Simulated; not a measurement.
# Os2B4, a composed functional: a self-consistent calculation at fixed positions

Program: an electronic-structure code (development build), plane waves with its own PAW datasets. The cell matches entry 1510803 of the Crystallography Open Database, at 1.002 times its volume per atom.

## Input

Lengths are in Å, energies in eV and positions fractional. Keys for the starting density, mixing and convergence are left out.

```yaml
crystal:
  lattice:
    - [4.68638279, 0.0, 0.0]
    - [0.0, 2.87346101, 0.0]
    - [0.0, 0.0, 4.09808367]
  atoms:
    - { symbol: Os, position: [0.25, 0.25, 0.1535] }
    - { symbol: Os, position: [0.75, 0.75, 0.8465] }
    - { symbol: B, position: [0.058, 0.25, 0.632] }
    - { symbol: B, position: [0.442, 0.25, 0.632] }
    - { symbol: B, position: [0.558, 0.75, 0.368] }
    - { symbol: B, position: [0.942, 0.75, 0.368] }
kpoints:
  mp_grid: { grid: [4, 6, 5], shift: [0.5, 0.0, 0.5] }
magnetization:
  spin_polarized: false
scf:
  occupations: { method: fermi_dirac, width: 0.0338 }
  lower_state_search: "off"
hamiltonian:
  pseudopotentials: { kind: paw }
  xc:
    exchange: { pbe: { weight: 1.0, kappa: 0.77, mu: 0.1873 } }
    correlation: pbe
basis:
  ecutwfc: 420
```

## Result

- Free energy: -23289.8282 eV per cell, -3881.6380 eV per atom (its zero depends on the PAW datasets)
- Energy extrapolated to zero smearing: -23289.8255 eV per cell
- Valence electrons: 44
- k-points at the start of the run: 24
- Spin: not polarised

Electrons near each atom are the smooth valence density's integral over a sphere (radii in Å: Os 1.40, B 1.15). The spheres may overlap, only waves up to 11 Å⁻¹ are summed, and the values aren't ionic charges.

| Atom | Electrons |
|---|---|
| Os 1 | 15.38 |
| Os 2 | 15.38 |
| B 3 | 3.40 |
| B 4 | 3.40 |
| B 5 | 3.40 |
| B 6 | 3.40 |

Long-wave Fourier components of the smooth valence density, as its integral over the cell times exp(-iG·r), in electrons:

| h k l | d, Å | Re | Im |
|---|---|---|---|
| 0 0 1 | 4.098 | 7.88 | 0.00 |
| 1 0 1 | 3.085 | -13.8 | 0.00 |
| 1 0 -1 | 3.085 | 13.8 | 0.00 |
| 1 1 0 | 2.450 | -15.5 | 0.00 |
| 1 -1 0 | 2.450 | 15.5 | 0.00 |
| 0 1 1 | 2.353 | -8.54 | 0.00 |
| 0 1 -1 | 2.353 | 8.54 | 0.00 |
| 2 0 0 | 2.343 | -10.8 | 0.00 |
| 1 1 1 | 2.103 | -5.64 | 0.00 |
| 1 1 -1 | 2.103 | -5.64 | 0.00 |
| 1 -1 1 | 2.103 | 5.64 | 0.00 |
| 1 -1 -1 | 2.103 | 5.64 | 0.00 |
| 0 0 2 | 2.049 | -4.16 | 0.00 |
| 2 0 1 | 2.034 | -7.02 | 0.00 |

This state isn't known to be the ground state.
